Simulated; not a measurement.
# F8Ba2Cu2, PBE: a self-consistent calculation at fixed positions

Program: an electronic-structure code (development build), plane waves with its own PAW datasets. The cell is strained, with displaced atoms. It was generated, and needn't be a real material.

## Input

Lengths are in Å, energies in eV and positions fractional. Keys for the starting density, mixing and convergence are left out.

```yaml
crystal:
  lattice:
    - [4.472136, -0.008163, 0.003105]
    - [2.248809, -6.795311, -0.049471]
    - [-0.00385, -0.040543, -5.333398]
  atoms:
    - { symbol: F, position: [0.946741, 0.137832, 0.948882] }
    - { symbol: F, position: [0.101333, 0.879696, 0.482017] }
    - { symbol: F, position: [0.514272, 0.019951, 0.696843] }
    - { symbol: F, position: [0.520234, 0.952929, 0.14854] }
    - { symbol: F, position: [0.308639, 0.399262, 0.734] }
    - { symbol: F, position: [0.685269, 0.613297, 0.23697] }
    - { symbol: F, position: [0.364145, 0.337076, 0.194767] }
    - { symbol: F, position: [0.670261, 0.643965, 0.776704] }
    - { symbol: Ba, position: [0.147568, 0.727241, 0.95002] }
    - { symbol: Ba, position: [0.88599, 0.268891, 0.522256] }
    - { symbol: Cu, position: [0.407042, 0.159319, 0.9741] }
    - { symbol: Cu, position: [0.573495, 0.818826, 0.489069] }
kpoints:
  mp_grid: { grid: [4, 3, 4], shift: [0.0, 0.5, 0.0] }
magnetization:
  spin_polarized: false
scf:
  occupations: { method: fermi_dirac }
  lower_state_search: "off"
hamiltonian:
  pseudopotentials: { kind: paw }
  xc: pbe
basis:
  ecutwfc: 420
```

## Result

- Free energy: -31624.0724 eV per cell, -2635.3394 eV per atom (its zero depends on the PAW datasets)
- Energy extrapolated to zero smearing: -31624.0128 eV per cell
- Valence electrons: 114
- k-points at the start of the run: 26
- Spin: not polarised

Electrons near each atom are the smooth valence density's integral over a sphere (radii in Å: F 0.96, Ba 1.40, Cu 1.40). The spheres may overlap, only waves up to 11 Å⁻¹ are summed, and the values aren't ionic charges.

| Atom | Electrons |
|---|---|
| F 1 | 6.72 |
| F 2 | 6.71 |
| F 3 | 6.83 |
| F 4 | 6.83 |
| F 5 | 6.73 |
| F 6 | 6.70 |
| F 7 | 6.79 |
| F 8 | 6.75 |
| Ba 9 | 7.41 |
| Ba 10 | 7.38 |
| Cu 11 | 20.50 |
| Cu 12 | 19.29 |

Long-wave Fourier components of the smooth valence density, as the integral over the cell of the density times exp(-iG·r), in electrons:

| h k l | d, Å | Re | Im |
|---|---|---|---|
| 0 1 0 | 6.791 | 19.1 | 1.76 |
| 0 0 1 | 5.333 | 4.24 | 7.14 |
| 1 1 0 | 4.252 | -28.8 | -6.17 |
| 1 0 0 | 4.243 | -33.7 | -2.10 |
| 0 1 1 | 4.225 | 5.32 | -23.9 |
| 0 1 -1 | 4.164 | -3.42 | -26.7 |
| 0 2 0 | 3.395 | -16.0 | -1.22 |
| 1 1 1 | 3.330 | -8.43 | 16.7 |
| 1 0 -1 | 3.330 | -5.45 | -16.4 |
| 1 1 -1 | 3.319 | -1.19 | 17.4 |
| 1 0 1 | 3.311 | 0.83 | -13.2 |
| 1 2 0 | 3.187 | 9.43 | -1.56 |
| 1 -1 0 | 3.176 | 7.88 | 1.25 |
| 0 2 1 | 2.884 | 10.4 | -32.4 |

This state isn't known to be the ground state.
